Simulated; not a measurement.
# Pa, a composed functional: a self-consistent calculation at fixed positions

Program: an electronic-structure code (development build), plane waves with its own PAW datasets. The cell is a known structure type with other elements put in, at an estimated volume. It was generated, and needn't be a real material.

## Input

Lengths are in Å, energies in eV and positions fractional. Keys for the starting density, mixing and convergence are left out.

```yaml
crystal:
  lattice:
    - [0.0, 2.337784, 2.337784]
    - [2.337784, 0.0, 2.337784]
    - [2.337784, 2.337784, 0.0]
  atoms:
    - { symbol: Pa, position: [0.0, 0.0, 0.0] }
kpoints:
  mp_grid: { grid: [7, 7, 7], shift: [0.0, 0.0, 0.0] }
magnetization:
  spin_polarized: false
scf:
  occupations: { method: fermi_dirac, width: 0.0507 }
  lower_state_search: "off"
hamiltonian:
  pseudopotentials: { kind: paw }
  xc: { exchange: { pbe: 0.78, b88: 0.22 }, correlation: lda }
basis:
  ecutwfc: 420
```

## Result

- Free energy: -13766.1613 eV per cell, -13766.1613 eV per atom (its zero depends on the PAW datasets)
- Energy extrapolated to zero smearing: -13766.1457 eV per cell
- Valence electrons: 13
- k-points at the start of the run: 20
- Spin: not polarised

Electrons near each atom are the smooth valence density's integral over a sphere (radii in Å: Pa 1.40). The spheres may overlap, only waves up to 11 Å⁻¹ are summed, and the values aren't ionic charges.

| Atom | Electrons |
|---|---|
| Pa 1 | 10.02 |

Long-wave Fourier components of the smooth valence density, as its integral over the cell times exp(-iG·r), in electrons:

| h k l | d, Å | Re | Im |
|---|---|---|---|
| 0 0 1 | 2.699 | 3.81 | 0.00 |
| 0 1 0 | 2.699 | 3.81 | 0.00 |
| 1 0 0 | 2.699 | 3.81 | 0.00 |
| 1 1 1 | 2.699 | 3.81 | 0.00 |
| 0 1 1 | 2.338 | 2.66 | 0.00 |
| 1 0 1 | 2.338 | 2.66 | 0.00 |
| 1 1 0 | 2.338 | 2.66 | 0.00 |
| 1 2 1 | 1.653 | 0.68 | 0.00 |
| 2 1 1 | 1.653 | 0.68 | 0.00 |
| 0 1 -1 | 1.653 | 0.68 | 0.00 |
| 1 0 -1 | 1.653 | 0.68 | 0.00 |
| 1 1 2 | 1.653 | 0.68 | 0.00 |
| 1 -1 0 | 1.653 | 0.68 | 0.00 |
| 0 1 2 | 1.410 | 0.04 | 0.00 |

This state isn't known to be the ground state.
